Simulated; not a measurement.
# TbO2, LDA +U with spin-orbit coupling: a self-consistent calculation at fixed positions

Program: an electronic-structure code (development build), plane waves with its own PAW datasets. The cell is a known structure type with other elements put in, at an estimated volume, with no exact symmetry. It was generated, and needn't be a real material.

## Input

Lengths are in Å, energies in eV and positions fractional. Keys for the starting density, mixing and convergence are left out.

```yaml
crystal:
  lattice:
    - [0.0, 2.61278847, 2.61278847]
    - [2.61278847, 0.0, 2.61278847]
    - [2.61278847, 2.61278847, 0.0]
  atoms:
    - { symbol: Tb, position: [0.008391207, 0.98777921, 0.018169501] }
    - { symbol: O, position: [0.259417091, 0.250856573, 0.248237144] }
    - { symbol: O, position: [0.727620726, 0.750679317, 0.745625835] }
kpoints:
  mp_grid: { grid: [6, 6, 6], shift: [0.0, 0.0, 0.0] }
magnetization:
  noncollinear: true
  spin_orbit: true
scf:
  occupations: { method: gaussian, width: 0.0127 }
hamiltonian:
  pseudopotentials: { kind: paw_fr }
  xc: lda
  hubbard:
    projectors: all-electron-ortho-atomic
    sites: [{ species: Tb, l: f, u_eff: 5.28 }]
basis:
  ecutwfc: 420
```

## Result

- Free energy: -10852.5722 eV per cell, -3617.5241 eV per atom (its zero depends on the PAW datasets)
- Energy extrapolated to zero smearing: -10852.5718 eV per cell
- Valence electrons: 31
- k-points at the start of the run: 112
- Spin: spinor wavefunctions, with every site's spin moment under 0.01 μB

Electrons near each atom are the smooth valence density's integral over a sphere (radii in Å: Tb 1.40, O 0.95). The spheres may overlap, only waves up to 11 Å⁻¹ are summed, and the values aren't ionic charges.

| Atom | Electrons |
|---|---|
| Tb 1 | 17.14 |
| O 2 | 5.64 |
| O 3 | 5.65 |

Eigenvalues of the Hubbard occupation matrices (spin and orbital together):

- Tb 1 4f: 0.02 0.02 0.02 0.02 0.04 0.04 0.97 0.97 0.99 0.99 0.99 0.99 1.00 1.00

Long-wave Fourier components of the smooth valence density, as its integral over the cell times exp(-iG·r), in electrons:

| h k l | d, Å | Re | Im |
|---|---|---|---|
| 0 0 1 | 3.017 | 11.5 | -1.32 |
| 0 1 0 | 3.017 | 11.6 | 0.89 |
| 1 0 0 | 3.017 | 10.7 | -0.64 |
| 1 1 1 | 3.017 | 12.5 | -0.99 |
| 0 1 1 | 2.613 | 2.16 | -0.50 |
| 1 0 1 | 2.613 | 2.08 | -2.19 |
| 1 1 0 | 2.613 | 2.20 | -0.04 |
| 0 1 -1 | 1.847 | 11.9 | 1.14 |
| 1 0 -1 | 1.847 | 12.0 | 0.53 |
| 1 1 2 | 1.847 | 11.9 | -0.97 |
| 1 -1 0 | 1.847 | 12.0 | -0.62 |
| 1 2 1 | 1.847 | 12.0 | 0.18 |
| 2 1 1 | 1.847 | 11.9 | -0.45 |
| 0 1 2 | 1.576 | 5.08 | -0.75 |

A later search on this cell and these settings reached a state 1689 meV per atom lower, so the state above isn't the ground state. An open f shell has many self-consistent states, and a run often ends in a higher one.
